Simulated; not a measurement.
# Ag2Sn2Dy2, PBE: a self-consistent calculation at fixed positions

Program: an electronic-structure code (development build), plane waves with its own PAW datasets. The cell is strained, with displaced atoms. It was generated, and needn't be a real material.

## Input

Lengths are in Å, energies in eV and positions fractional. Keys for the starting density, mixing and convergence are left out.

```yaml
crystal:
  lattice:
    - [4.683978, 0.035296, -0.019198]
    - [-2.311422, 3.938618, -0.071035]
    - [-0.030106, -0.146014, 7.220859]
  atoms:
    - { symbol: Ag, position: [0.704551, 0.327038, 0.317592] }
    - { symbol: Ag, position: [0.346246, 0.616487, 0.792519] }
    - { symbol: Sn, position: [0.65066, 0.339674, 0.727806] }
    - { symbol: Sn, position: [0.345226, 0.696917, 0.245102] }
    - { symbol: Dy, position: [0.048793, 0.920959, 0.95799] }
    - { symbol: Dy, position: [0.028571, 0.991034, 0.452166] }
kpoints:
  mp_grid: { grid: [5, 5, 3], shift: [0.5, 0.0, 0.0] }
magnetization:
  spin_polarized: false
scf:
  occupations: { method: fermi_dirac }
  lower_state_search: "off"
hamiltonian:
  pseudopotentials: { kind: paw }
  xc: pbe
basis:
  ecutwfc: 420
```

## Result

- Free energy: -48433.7873 eV per cell, -8072.2979 eV per atom (its zero depends on the PAW datasets)
- Energy extrapolated to zero smearing: -48433.0086 eV per cell
- Valence electrons: 106
- k-points at the start of the run: 38
- Spin: not polarised

Electrons near each atom are the smooth valence density's integral over a sphere (radii in Å: Ag 1.40, Sn 1.40, Dy 1.40). The spheres may overlap, only waves up to 11 Å⁻¹ are summed, and the values aren't ionic charges.

| Atom | Electrons |
|---|---|
| Ag 1 | 18.36 |
| Ag 2 | 18.37 |
| Sn 3 | 12.58 |
| Sn 4 | 12.52 |
| Dy 5 | 18.02 |
| Dy 6 | 18.04 |

Long-wave Fourier components of the smooth valence density, as the integral over the cell of the density times exp(-iG·r), in electrons:

| h k l | d, Å | Re | Im |
|---|---|---|---|
| 0 0 1 | 7.216 | -3.78 | 0.18 |
| 1 0 0 | 4.056 | 4.84 | -5.39 |
| 1 -1 0 | 4.003 | 2.58 | -11.2 |
| 0 1 0 | 3.954 | 1.43 | 5.78 |
| 0 0 2 | 3.608 | -16.0 | 30.0 |
| 1 0 -1 | 3.578 | -8.77 | -6.78 |
| 0 1 -1 | 3.528 | 4.30 | 21.6 |
| 1 -1 1 | 3.522 | -4.27 | 10.5 |
| 1 0 1 | 3.495 | 8.39 | -16.3 |
| 1 -1 -1 | 3.480 | 4.93 | -5.53 |
| 0 1 1 | 3.409 | -6.20 | 7.58 |
| 1 0 -2 | 2.734 | 34.9 | -11.5 |
| 0 1 -2 | 2.720 | 36.6 | -0.13 |
| 1 -1 2 | 2.699 | 34.6 | -8.75 |

This state isn't known to be the ground state. Spin polarisation was switched off, and a magnetic state may lie much lower.
